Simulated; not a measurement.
# La3Sn7Tl2, r2SCAN: a self-consistent calculation at fixed positions

Program: an electronic-structure code (development build), plane waves with its own PAW datasets. The cell is a known structure type with other elements put in, then strained and with its atoms displaced. It was generated, and needn't be a real material.

## Input

Lengths are in Å, energies in eV and positions fractional. Keys for the starting density, mixing and convergence are left out.

```yaml
crystal:
  lattice:
    - [4.718423, 0.101819, 0.01565]
    - [2.05309, -14.063507, -0.118137]
    - [-0.015685, -0.041987, -4.60696]
  atoms:
    - { symbol: La, position: [0.193394, 0.634581, 0.001905] }
    - { symbol: La, position: [0.811774, 0.360879, 0.036268] }
    - { symbol: Sn, position: [0.074785, 0.814353, 0.492431] }
    - { symbol: Sn, position: [0.894244, 0.179499, 0.50849] }
    - { symbol: La, position: [0.49133, 0.001209, 0.502812] }
    - { symbol: Sn, position: [0.973011, 0.001565, 0.019953] }
    - { symbol: Sn, position: [0.285372, 0.435039, 0.483312] }
    - { symbol: Sn, position: [0.709291, 0.567948, 0.491279] }
    - { symbol: Sn, position: [0.409009, 0.175042, 0.996192] }
    - { symbol: Sn, position: [0.597409, 0.812754, 0.019366] }
    - { symbol: Tl, position: [0.369173, 0.265844, 0.520159] }
    - { symbol: Tl, position: [0.604164, 0.753032, 0.521566] }
kpoints:
  mp_grid: { grid: [4, 2, 4], shift: [0.0, 0.0, 0.0] }
magnetization:
  spin_polarized: false
scf:
  occupations: { method: methfessel_paxton, width: 0.0836 }
  lower_state_search: "off"
hamiltonian:
  pseudopotentials: { kind: paw }
  xc: r2scan
basis:
  ecutwfc: 500
```

## Result

- Free energy: -83978.4618 eV per cell, -6998.2052 eV per atom (its zero depends on the PAW datasets)
- Energy extrapolated to zero smearing: -83978.4610 eV per cell
- Valence electrons: 157
- k-points at the start of the run: 20
- Spin: not polarised

Electrons near each atom are the smooth valence density's integral over a sphere (radii in Å: La 1.40, Sn 1.40, Tl 1.40). The spheres may overlap, only waves up to 11 Å⁻¹ are summed, and the values aren't ionic charges.

| Atom | Electrons |
|---|---|
| La 1 | 8.21 |
| La 2 | 8.21 |
| Sn 3 | 12.55 |
| Sn 4 | 12.45 |
| La 5 | 8.26 |
| Sn 6 | 12.22 |
| Sn 7 | 12.54 |
| Sn 8 | 12.40 |
| Sn 9 | 12.48 |
| Sn 10 | 12.63 |
| Tl 11 | 11.93 |
| Tl 12 | 12.06 |

Long-wave Fourier components of the smooth valence density, as its integral over the cell times exp(-iG·r), in electrons:

| h k l | d, Å | Re | Im |
|---|---|---|---|
| 0 1 0 | 14.103 | 7.12 | 0.54 |
| 0 2 0 | 7.051 | -19.6 | 0.03 |
| 0 3 0 | 4.701 | -16.6 | -3.78 |
| 1 0 0 | 4.684 | -10.5 | 2.23 |
| 1 1 0 | 4.618 | -6.50 | 2.86 |
| 0 0 1 | 4.606 | -23.4 | -3.09 |
| 0 1 1 | 4.402 | 16.8 | 0.77 |
| 0 1 -1 | 4.356 | 14.8 | -1.05 |
| 1 -1 0 | 4.290 | 17.9 | 3.61 |
| 1 2 0 | 4.144 | 17.2 | 0.34 |
| 0 2 1 | 3.888 | 9.61 | -6.10 |
| 0 2 -1 | 3.825 | 3.50 | 0.90 |
| 1 -2 0 | 3.697 | 7.51 | -0.16 |
| 1 3 0 | 3.543 | 5.43 | -0.45 |

This state isn't known to be the ground state.
